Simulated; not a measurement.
# Si4Rh8Ce4, PBE: a self-consistent calculation at fixed positions

Program: an electronic-structure code (development build), plane waves with its own PAW datasets. The cell is disordered. It was generated, and needn't be a real material.

## Input

Lengths are in Å, energies in eV and positions fractional. Keys for the starting density, mixing and convergence are left out.

```yaml
crystal:
  lattice:
    - [6.296685, -0.374933, 0.165062]
    - [0.628562, 8.057468, -1.107004]
    - [0.990738, 0.839025, 6.022528]
  atoms:
    - { symbol: Si, position: [0.813828, 0.923931, 0.11147] }
    - { symbol: Si, position: [0.433109, 0.796549, 0.92151] }
    - { symbol: Si, position: [0.739739, 0.689579, 0.976231] }
    - { symbol: Si, position: [0.517626, 0.983561, 0.660194] }
    - { symbol: Rh, position: [0.492734, 0.067481, 0.029285] }
    - { symbol: Rh, position: [0.044149, 0.327164, 0.499018] }
    - { symbol: Rh, position: [0.78033, 0.121661, 0.397247] }
    - { symbol: Rh, position: [0.863101, 0.173324, 0.892107] }
    - { symbol: Ce, position: [0.9669, 0.649309, 0.322728] }
    - { symbol: Ce, position: [0.460081, 0.750838, 0.361008] }
    - { symbol: Ce, position: [0.633764, 0.447511, 0.716094] }
    - { symbol: Ce, position: [0.141663, 0.591426, 0.791722] }
    - { symbol: Rh, position: [0.134579, 0.980626, 0.251619] }
    - { symbol: Rh, position: [0.385152, 0.170515, 0.417028] }
    - { symbol: Rh, position: [0.129542, 0.948996, 0.715544] }
    - { symbol: Rh, position: [0.255513, 0.243782, 0.822177] }
kpoints:
  mp_grid: { grid: [3, 3, 3], shift: [0.0, 0.5, 0.0] }
magnetization:
  spin_polarized: false
scf:
  occupations: { method: fermi_dirac }
  lower_state_search: "off"
hamiltonian:
  pseudopotentials: { kind: paw }
  xc: pbe
basis:
  ecutwfc: 420
```

## Result

- Free energy: -80067.2781 eV per cell, -5004.2049 eV per atom (its zero depends on the PAW datasets)
- Energy extrapolated to zero smearing: -80066.8417 eV per cell
- Valence electrons: 200
- k-points at the start of the run: 14
- Spin: not polarised

Electrons near each atom are the smooth valence density's integral over a sphere (radii in Å: Si 1.40, Rh 1.40, Ce 1.40). The spheres may overlap, only waves up to 11 Å⁻¹ are summed, and the values aren't ionic charges.

| Atom | Electrons |
|---|---|
| Si 1 | 4.06 |
| Si 2 | 3.99 |
| Si 3 | 4.01 |
| Si 4 | 4.04 |
| Rh 5 | 16.70 |
| Rh 6 | 16.34 |
| Rh 7 | 16.42 |
| Rh 8 | 16.33 |
| Ce 9 | 9.56 |
| Ce 10 | 9.65 |
| Ce 11 | 9.49 |
| Ce 12 | 9.62 |
| Rh 13 | 16.42 |
| Rh 14 | 16.52 |
| Rh 15 | 16.25 |
| Rh 16 | 16.38 |

Long-wave Fourier components of the smooth valence density, as its integral over the cell times exp(-iG·r), in electrons:

| h k l | d, Å | Re | Im |
|---|---|---|---|
| 0 1 0 | 8.156 | 46.5 | -39.2 |
| 1 0 0 | 6.209 | 15.8 | -21.7 |
| 0 0 1 | 6.062 | -13.7 | 8.23 |
| 1 1 0 | 4.970 | -4.57 | -10.8 |
| 1 -1 0 | 4.911 | -6.97 | -8.08 |
| 0 1 1 | 4.893 | 23.6 | -9.84 |
| 0 1 -1 | 4.838 | -4.61 | 24.2 |
| 1 0 1 | 4.783 | -1.23 | 11.9 |
| 1 1 1 | 4.160 | 4.88 | 13.6 |
| 1 -1 1 | 4.093 | -4.95 | 5.96 |
| 0 2 0 | 4.078 | -3.55 | -30.4 |
| 1 0 -1 | 3.997 | -20.6 | -1.48 |
| 1 1 -1 | 3.589 | -4.56 | 0.74 |
| 1 -1 -1 | 3.589 | 1.41 | -11.3 |

This state isn't known to be the ground state.
